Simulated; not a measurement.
# MnHg, r2SCAN: a self-consistent calculation at fixed positions

Program: an electronic-structure code (development build), plane waves with its own PAW datasets. The cell matches entry 1537797 of the Crystallography Open Database, at 0.982 times its volume per atom.

## Input

Lengths are in Å, energies in eV and positions fractional. Keys for the starting density, mixing and convergence are left out.

```yaml
crystal:
  lattice:
    - [3.304569, 0.0, 0.0]
    - [0.0, 3.304569, 0.0]
    - [0.0, 0.0, 3.304569]
  atoms:
    - { symbol: Mn, position: [0.5, 0.5, 0.5] }
    - { symbol: Hg, position: [0.0, 0.0, 0.0] }
kpoints:
  mp_grid: { grid: [5, 5, 5], shift: [0.5, 0.5, 0.5] }
magnetization:
  spin_polarized: false
scf:
  occupations: { method: fermi_dirac }
  lower_state_search: "off"
hamiltonian:
  pseudopotentials: { kind: paw }
  xc: r2scan
basis:
  ecutwfc: 500
```

## Result

- Free energy: -17729.0745 eV per cell, -8864.5373 eV per atom (its zero depends on the PAW datasets)
- Energy extrapolated to zero smearing: -17728.9915 eV per cell
- Valence electrons: 35
- k-points at the start of the run: 10
- Spin: not polarised

Electrons near each atom are the smooth valence density's integral over a sphere (radii in Å: Mn 1.40, Hg 1.40). The spheres may overlap, only waves up to 11 Å⁻¹ are summed, and the values aren't ionic charges.

| Atom | Electrons |
|---|---|
| Mn 1 | 14.10 |
| Hg 2 | 18.67 |

Long-wave Fourier components of the smooth valence density, as its integral over the cell times exp(-iG·r), in electrons:

| h k l | d, Å | Re | Im |
|---|---|---|---|
| 0 0 1 | 3.305 | 2.50 | 0.00 |
| 0 1 0 | 3.305 | 2.50 | 0.00 |
| 1 0 0 | 3.305 | 2.50 | 0.00 |
| 0 1 1 | 2.337 | 18.3 | 0.00 |
| 0 1 -1 | 2.337 | 18.3 | 0.00 |
| 1 0 1 | 2.337 | 18.3 | 0.00 |
| 1 0 -1 | 2.337 | 18.3 | 0.00 |
| 1 1 0 | 2.337 | 18.3 | 0.00 |
| 1 -1 0 | 2.337 | 18.3 | 0.00 |
| 0 0 2 | 1.652 | 11.5 | 0.00 |
| 0 2 0 | 1.652 | 11.5 | 0.00 |
| 2 0 0 | 1.652 | 11.5 | 0.00 |
| 0 1 2 | 1.478 | -1.02 | 0.00 |
| 0 1 -2 | 1.478 | -1.02 | 0.00 |

This state isn't known to be the ground state.
